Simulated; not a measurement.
# Sn4Fe4, PBE: a self-consistent calculation at fixed positions

Program: an electronic-structure code (development build), plane waves with its own PAW datasets. The cell is a known structure type with other elements put in, at an estimated volume. It was generated, and needn't be a real material.

## Input

Lengths are in Å, energies in eV and positions fractional. Keys for the starting density, mixing and convergence are left out.

```yaml
crystal:
  lattice:
    - [5.016213, 0.0, 0.0]
    - [0.0, 5.016213, 0.0]
    - [0.0, 0.0, 5.016213]
  atoms:
    - { symbol: Sn, position: [0.842, 0.842, 0.842] }
    - { symbol: Sn, position: [0.658, 0.158, 0.342] }
    - { symbol: Sn, position: [0.342, 0.658, 0.158] }
    - { symbol: Sn, position: [0.158, 0.342, 0.658] }
    - { symbol: Fe, position: [0.135, 0.135, 0.135] }
    - { symbol: Fe, position: [0.365, 0.865, 0.635] }
    - { symbol: Fe, position: [0.635, 0.365, 0.865] }
    - { symbol: Fe, position: [0.865, 0.635, 0.365] }
kpoints:
  mp_grid: { grid: [4, 4, 4], shift: [0.5, 0.5, 0.5] }
magnetization:
  spin_polarized: false
scf:
  occupations: { method: fermi_dirac }
  lower_state_search: "off"
hamiltonian:
  pseudopotentials: { kind: paw }
  xc: pbe
basis:
  ecutwfc: 420
```

## Result

- Free energy: -42016.4075 eV per cell, -5252.0509 eV per atom (its zero depends on the PAW datasets)
- Energy extrapolated to zero smearing: -42016.2042 eV per cell
- Valence electrons: 120
- k-points at the start of the run: 4
- Spin: not polarised

Electrons near each atom are the smooth valence density's integral over a sphere (radii in Å: Sn 1.40, Fe 1.40). The spheres may overlap, only waves up to 11 Å⁻¹ are summed, and the values aren't ionic charges.

| Atom | Electrons |
|---|---|
| Sn 1 | 12.53 |
| Sn 2 | 12.53 |
| Sn 3 | 12.53 |
| Sn 4 | 12.53 |
| Fe 5 | 15.79 |
| Fe 6 | 15.79 |
| Fe 7 | 15.79 |
| Fe 8 | 15.79 |

Long-wave Fourier components of the smooth valence density, as the integral over the cell of the density times exp(-iG·r), in electrons:

| h k l | d, Å | Re | Im |
|---|---|---|---|
| 0 1 1 | 3.547 | 0.00 | -7.90 |
| 0 1 -1 | 3.547 | 0.00 | -7.90 |
| 1 0 1 | 3.547 | 0.00 | -7.90 |
| 1 0 -1 | 3.547 | 0.00 | 7.90 |
| 1 1 0 | 3.547 | 0.00 | -7.90 |
| 1 -1 0 | 3.547 | 0.00 | -7.90 |
| 1 1 1 | 2.896 | 18.2 | 0.34 |
| 1 1 -1 | 2.896 | 18.2 | -0.34 |
| 1 -1 1 | 2.896 | 18.2 | -0.34 |
| 1 -1 -1 | 2.896 | 18.2 | 0.34 |
| 0 0 2 | 2.508 | -16.1 | 0.00 |
| 0 2 0 | 2.508 | -16.1 | 0.00 |
| 2 0 0 | 2.508 | -16.1 | 0.00 |
| 0 1 2 | 2.243 | 0.00 | -12.3 |

This state isn't known to be the ground state. Spin polarisation was switched off, and a magnetic state may lie much lower.
